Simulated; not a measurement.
# O6F2Hg2, r2SCAN: a self-consistent calculation at fixed positions

Program: an electronic-structure code (development build), plane waves with its own PAW datasets. The cell is a known structure type with other elements put in, at an estimated volume. It was generated, and needn't be a real material.

## Input

Lengths are in Å, energies in eV and positions fractional. Keys for the starting density, mixing and convergence are left out.

```yaml
crystal:
  lattice:
    - [2.648152, 4.586733, 0.0]
    - [-2.648152, 4.586733, 0.0]
    - [-2.648152, 1.528908, 4.465702]
  atoms:
    - { symbol: O, position: [0.665, 0.085, 0.75] }
    - { symbol: O, position: [0.25, 0.915, 0.75] }
    - { symbol: O, position: [0.835, 0.5, 0.75] }
    - { symbol: O, position: [0.75, 0.085, 0.25] }
    - { symbol: O, position: [0.335, 0.915, 0.25] }
    - { symbol: O, position: [0.165, 0.5, 0.25] }
    - { symbol: F, position: [0.0, 0.0, 0.0] }
    - { symbol: F, position: [0.5, 0.0, 0.5] }
    - { symbol: Hg, position: [0.25, 0.5, 0.75] }
    - { symbol: Hg, position: [0.75, 0.5, 0.25] }
kpoints:
  mp_grid: { grid: [4, 5, 4], shift: [0.0, 0.5, 0.5] }
magnetization:
  spin_polarized: false
scf:
  occupations: { method: cold, width: 0.0372 }
  lower_state_search: "off"
hamiltonian:
  pseudopotentials: { kind: paw }
  xc: r2scan
basis:
  ecutwfc: 500
```

## Result

- Free energy: -32653.3679 eV per cell, -3265.3368 eV per atom (its zero depends on the PAW datasets)
- Energy extrapolated to zero smearing: -32653.3684 eV per cell
- Valence electrons: 90
- k-points at the start of the run: 40
- Spin: not polarised

Electrons near each atom are the smooth valence density's integral over a sphere (radii in Å: O 0.95, F 0.96, Hg 1.40). The spheres may overlap, only waves up to 11 Å⁻¹ are summed, and the values aren't ionic charges.

| Atom | Electrons |
|---|---|
| O 1 | 5.32 |
| O 2 | 5.32 |
| O 3 | 5.32 |
| O 4 | 5.32 |
| O 5 | 5.32 |
| O 6 | 5.32 |
| F 7 | 6.45 |
| F 8 | 6.45 |
| Hg 9 | 18.43 |
| Hg 10 | 18.43 |

Long-wave Fourier components of the smooth valence density, as its integral over the cell times exp(-iG·r), in electrons:

| h k l | d, Å | Re | Im |
|---|---|---|---|
| 0 1 0 | 3.784 | -10.6 | 0.00 |
| 1 1 1 | 3.784 | -10.6 | 0.00 |
| 1 0 -1 | 3.784 | -10.6 | 0.00 |
| 0 1 2 | 2.705 | 26.6 | 0.00 |
| 1 0 1 | 2.705 | 26.6 | 0.00 |
| 1 1 -1 | 2.705 | 26.6 | 0.00 |
| 1 2 1 | 2.648 | 22.2 | 0.00 |
| 1 -1 -1 | 2.648 | 22.2 | 0.00 |
| 2 1 0 | 2.648 | 22.2 | 0.00 |
| 1 2 0 | 2.278 | 12.9 | 0.00 |
| 1 2 2 | 2.278 | -12.9 | 0.00 |
| 2 1 -1 | 2.278 | -12.9 | 0.00 |
| 1 -1 0 | 2.278 | -12.9 | 0.00 |
| 1 -1 -2 | 2.278 | 12.9 | 0.00 |

This state isn't known to be the ground state.
